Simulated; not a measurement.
# Rh2LaSi2, a composed functional: a self-consistent calculation at fixed positions

Program: an electronic-structure code (development build), plane waves with its own PAW datasets. The cell is a known structure type with other elements put in, at an estimated volume. It was generated, and needn't be a real material.

## Input

Lengths are in Å, energies in eV and positions fractional. Keys for the starting density, mixing and convergence are left out.

```yaml
crystal:
  lattice:
    - [0.0, 4.131235, 0.0]
    - [4.131235, 0.0, 0.0]
    - [2.065618, 2.065618, -4.882369]
  atoms:
    - { symbol: Rh, position: [0.75, 0.25, 0.5] }
    - { symbol: Rh, position: [0.25, 0.75, 0.5] }
    - { symbol: La, position: [0.0, 0.0, 0.0] }
    - { symbol: Si, position: [0.375, 0.375, 0.25] }
    - { symbol: Si, position: [0.625, 0.625, 0.75] }
kpoints:
  mp_grid: { grid: [5, 5, 4], shift: [0.0, 0.0, 0.0] }
magnetization:
  spin_polarized: false
scf:
  occupations: { method: tetrahedron }
  lower_state_search: "off"
hamiltonian:
  pseudopotentials: { kind: paw }
  xc:
    exchange: { pbe: { weight: 1.0, kappa: 0.767, mu: 0.1545 } }
    correlation: pbesol
basis:
  ecutwfc: 420
```

## Result

- Free energy: -20177.7542 eV per cell, -4035.5508 eV per atom (its zero depends on the PAW datasets)
- Valence electrons: 53
- k-points at the start of the run: 33
- Spin: not polarised

Electrons near each atom are the smooth valence density's integral over a sphere (radii in Å: Rh 1.40, La 1.40, Si 1.40). The spheres may overlap, only waves up to 11 Å⁻¹ are summed, and the values aren't ionic charges.

| Atom | Electrons |
|---|---|
| Rh 1 | 16.58 |
| Rh 2 | 16.58 |
| La 3 | 8.32 |
| Si 4 | 3.90 |
| Si 5 | 3.90 |

Long-wave Fourier components of the smooth valence density, as its integral over the cell times exp(-iG·r), in electrons:

| h k l | d, Å | Re | Im |
|---|---|---|---|
| 0 0 1 | 4.882 | -21.0 | 0.00 |
| 0 1 0 | 3.805 | 3.09 | 0.00 |
| 0 1 1 | 3.805 | 3.09 | 0.00 |
| 1 0 0 | 3.805 | 3.09 | 0.00 |
| 1 0 1 | 3.805 | 3.09 | 0.00 |
| 1 -1 0 | 2.921 | -15.2 | 0.00 |
| 1 1 1 | 2.921 | -15.2 | 0.00 |
| 0 1 2 | 2.557 | 3.76 | 0.00 |
| 0 1 -1 | 2.557 | 3.77 | 0.00 |
| 1 0 2 | 2.557 | 3.76 | 0.00 |
| 1 0 -1 | 2.557 | 3.77 | 0.00 |
| 1 -1 1 | 2.507 | 20.7 | 0.00 |
| 1 -1 -1 | 2.507 | 20.7 | 0.00 |
| 1 1 0 | 2.507 | 20.7 | 0.00 |

This state isn't known to be the ground state.
